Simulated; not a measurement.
# Mg4Se4, a composed functional: a self-consistent calculation at fixed positions

Program: an electronic-structure code (development build), plane waves with its own PAW datasets. The cell is a slab in vacuum. It was generated, and needn't be a real material.

## Input

Lengths are in Å, energies in eV and positions fractional. Keys for the starting density, mixing and convergence are left out.

```yaml
crystal:
  lattice:
    - [4.0343, 0.0, 0.0]
    - [0.063358, -6.379704, 0.0]
    - [0.0, 0.0, 21.89950296]
  atoms:
    - { symbol: Mg, position: [0.502592, 0.002101, 0.39363595] }
    - { symbol: Mg, position: [0.912367, 0.973395, 0.55137117] }
    - { symbol: Mg, position: [0.932062, 0.518258, 0.44242862] }
    - { symbol: Mg, position: [0.400322, 0.502111, 0.60030386] }
    - { symbol: Se, position: [0.523548, 0.384434, 0.38813666] }
    - { symbol: Se, position: [0.884695, 0.402303, 0.54595434] }
    - { symbol: Se, position: [0.955157, 0.902202, 0.43294237] }
    - { symbol: Se, position: [0.38694, 0.857123, 0.61186334] }
kpoints:
  mp_grid: { grid: [5, 3, 1], shift: [0.5, 0.5, 0.0] }
magnetization:
  spin_polarized: false
scf:
  occupations: { method: fermi_dirac, width: 0.0186 }
  lower_state_search: "off"
hamiltonian:
  pseudopotentials: { kind: paw }
  xc: { exchange: r2scan, correlation: pbesol }
efield:
  axis: 3
  dipole_correction: true
basis:
  ecutwfc: 500
```

## Result

- Free energy: -29658.1112 eV per cell, -3707.2639 eV per atom (its zero depends on the PAW datasets)
- Energy extrapolated to zero smearing: -29658.1112 eV per cell
- Valence electrons: 104
- k-points at the start of the run: 8
- Spin: not polarised

Electrons near each atom are the smooth valence density's integral over a sphere (radii in Å: Mg 1.40, Se 1.40). The spheres may overlap, only waves up to 11 Å⁻¹ are summed, and the values aren't ionic charges.

| Atom | Electrons |
|---|---|
| Mg 1 | 9.38 |
| Mg 2 | 8.95 |
| Mg 3 | 9.35 |
| Mg 4 | 9.20 |
| Se 5 | 15.28 |
| Se 6 | 15.33 |
| Se 7 | 15.44 |
| Se 8 | 15.27 |

Long-wave Fourier components of the smooth valence density, as its integral over the cell times exp(-iG·r), in electrons:

| h k l | d, Å | Re | Im |
|---|---|---|---|
| 0 0 1 | 21.899 | -88.3 | -2.66 |
| 0 0 2 | 10.950 | 48.5 | 3.93 |
| 0 0 3 | 7.300 | -1.65 | -3.08 |
| 0 1 0 | 6.380 | -2.01 | 4.22 |
| 0 1 1 | 6.125 | -6.13 | -3.00 |
| 0 1 -1 | 6.125 | 10.5 | -3.50 |
| 0 1 2 | 5.512 | 7.83 | 1.96 |
| 0 1 -2 | 5.512 | -13.0 | -0.50 |
| 0 0 4 | 5.475 | -34.1 | 0.29 |
| 0 1 3 | 4.804 | -1.00 | -2.13 |
| 0 1 -3 | 4.804 | 7.20 | 6.84 |
| 0 0 5 | 4.380 | 48.5 | 3.51 |
| 0 1 4 | 4.155 | -11.2 | 2.79 |
| 0 1 -4 | 4.155 | 4.35 | -12.6 |

This state isn't known to be the ground state.
